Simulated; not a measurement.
# Ti2O4, revPBE0: a self-consistent calculation at fixed positions

Program: an electronic-structure code (development build), plane waves with its own PAW datasets. The cell is strained, with displaced atoms. It was generated, and needn't be a real material.

## Input

Lengths are in Å, energies in eV and positions fractional. Keys for the starting density, mixing and convergence are left out.

```yaml
crystal:
  lattice:
    - [-1.86515086, 1.89893175, 4.72939507]
    - [1.96626982, -1.95303127, 4.79109075]
    - [1.82126592, 1.90914633, -4.75089835]
  atoms:
    - { symbol: Ti, position: [0.98941819, 0.02671422, 0.02058078], spin: 1.0 }
    - { symbol: Ti, position: [0.76358571, 0.25959454, 0.50908882], spin: 1.0 }
    - { symbol: O, position: [0.13650138, 0.23337181, 0.98559065] }
    - { symbol: O, position: [0.90922977, 0.44482886, 0.4899306] }
    - { symbol: O, position: [0.57315669, 0.04101355, 0.49712454] }
    - { symbol: O, position: [0.78673871, 0.82627284, 0.98001654] }
kpoints:
  mp_grid: { grid: [3, 3, 4], shift: [0, 0, 0] }
magnetization:
  spin_polarized: true
scf:
  occupations: { method: fermi_dirac }
hamiltonian:
  pseudopotentials: { kind: paw }
  xc: revpbe0
basis:
  ecutwfc: 420
```

## Result

The hybrid ran on the mesh above. Its free energy and density were then corrected to a 5×5×7 mesh, by adding the change that a revPBE run showed between the two meshes.

- Free energy: -7282.6261 eV per cell, -1213.7710 eV per atom (its zero depends on the PAW datasets)
- Valence electrons: 48
- k-points at the start of the run: 19
- Spin: collinear, with every site's spin moment under 0.01 μB

Electrons near each atom are the smooth valence density's integral over a sphere (radii in Å: Ti 1.40, O 0.95). The spheres may overlap, only waves up to 11 Å⁻¹ are summed, and the values aren't ionic charges.

| Atom | Electrons |
|---|---|
| Ti 1 | 12.43 |
| Ti 2 | 12.81 |
| O 3 | 5.89 |
| O 4 | 5.98 |
| O 5 | 5.85 |
| O 6 | 5.94 |

Long-wave Fourier components of the smooth valence density, as its integral over the cell times exp(-iG·r), in electrons:

| h k l | d, Å | Re | Im |
|---|---|---|---|
| 1 1 -1 | 4.759 | -0.08 | 1.95 |
| 0 1 -1 | 3.548 | 10.8 | 9.49 |
| 0 1 0 | 3.544 | 10.3 | -12.8 |
| 1 0 0 | 3.522 | 12.6 | 14.4 |
| 1 0 -1 | 3.493 | 12.2 | -10.4 |
| 1 -1 0 | 2.716 | -0.92 | 5.13 |
| 0 0 1 | 2.654 | -0.09 | 0.05 |
| 1 2 -1 | 2.457 | 0.83 | -0.21 |
| 1 2 -2 | 2.451 | -1.57 | 3.31 |
| 2 1 -1 | 2.424 | -3.29 | 0.82 |
| 2 1 -2 | 2.407 | -0.39 | -0.81 |
| 0 2 -1 | 2.382 | -0.33 | 1.04 |
| 2 2 -2 | 2.380 | 11.3 | -0.70 |
| 2 0 -1 | 2.336 | 3.27 | -1.02 |

This state isn't known to be the ground state. A hybrid can settle in a wrong state on a partly filled d or f shell, so these values are doubtful.
